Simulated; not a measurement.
# CsZnP2S7, PBE: a self-consistent calculation at fixed positions

Program: an electronic-structure code (development build), plane waves with its own PAW datasets. The cell is a known structure type with other elements put in, at an estimated volume. It was generated, and needn't be a real material.

## Input

Lengths are in Å, energies in eV and positions fractional. Keys for the starting density, mixing and convergence are left out.

```yaml
crystal:
  lattice:
    - [4.274453, 4.752042, 0.0]
    - [4.274453, -4.752042, 0.0]
    - [0.885595, 0.0, -6.662088]
  atoms:
    - { symbol: Cs, position: [0.89716, 0.10284, 0.0] }
    - { symbol: Zn, position: [0.48837, 0.51163, 0.5] }
    - { symbol: P, position: [0.94007, 0.66113, 0.5753] }
    - { symbol: P, position: [0.33887, 0.05993, 0.4247] }
    - { symbol: S, position: [0.67587, 0.64289, 0.7663] }
    - { symbol: S, position: [0.35711, 0.32413, 0.2337] }
    - { symbol: S, position: [0.84387, 0.52393, 0.3352] }
    - { symbol: S, position: [0.47607, 0.15613, 0.6648] }
    - { symbol: S, position: [0.17438, 0.54942, 0.7166] }
    - { symbol: S, position: [0.45058, 0.82562, 0.2834] }
    - { symbol: S, position: [0.0073, 0.9927, 0.5] }
kpoints:
  mp_grid: { grid: [3, 3, 3], shift: [0.5, 0.5, 0.0] }
magnetization:
  spin_polarized: false
scf:
  occupations: { method: fermi_dirac, width: 0.0326 }
  lower_state_search: "off"
hamiltonian:
  pseudopotentials: { kind: paw }
  xc: pbe
basis:
  ecutwfc: 420
```

## Result

- Free energy: -16820.0035 eV per cell, -1529.0912 eV per atom (its zero depends on the PAW datasets)
- Energy extrapolated to zero smearing: -16819.9887 eV per cell
- Valence electrons: 73
- k-points at the start of the run: 10
- Spin: not polarised

Electrons near each atom are the smooth valence density's integral over a sphere (radii in Å: Cs 1.40, Zn 1.40, P 1.39, S 1.32). The spheres may overlap, only waves up to 11 Å⁻¹ are summed, and the values aren't ionic charges.

| Atom | Electrons |
|---|---|
| Cs 1 | 6.69 |
| Zn 2 | 11.52 |
| P 3 | 5.68 |
| P 4 | 5.68 |
| S 5 | 5.46 |
| S 6 | 5.46 |
| S 7 | 5.45 |
| S 8 | 5.45 |
| S 9 | 5.47 |
| S 10 | 5.47 |
| S 11 | 5.52 |

Long-wave Fourier components of the smooth valence density, as its integral over the cell times exp(-iG·r), in electrons:

| h k l | d, Å | Re | Im |
|---|---|---|---|
| 0 0 1 | 6.662 | -22.3 | 0.00 |
| 0 1 0 | 6.325 | -8.86 | 0.78 |
| 1 0 0 | 6.325 | -8.86 | -0.78 |
| 0 1 1 | 4.830 | 7.28 | -8.35 |
| 1 0 1 | 4.830 | 7.28 | 8.35 |
| 1 -1 0 | 4.752 | 13.2 | -3.29 |
| 0 1 -1 | 4.377 | 12.4 | -1.97 |
| 1 0 -1 | 4.377 | 12.4 | 1.97 |
| 1 1 0 | 4.237 | 3.96 | 0.00 |
| 1 -1 1 | 3.869 | -7.53 | 9.79 |
| 1 -1 -1 | 3.869 | -7.53 | 9.79 |
| 1 1 1 | 3.810 | -8.86 | 0.00 |
| 1 1 -1 | 3.379 | 1.98 | 0.00 |
| 0 0 2 | 3.331 | 3.22 | 0.00 |

This state isn't known to be the ground state.
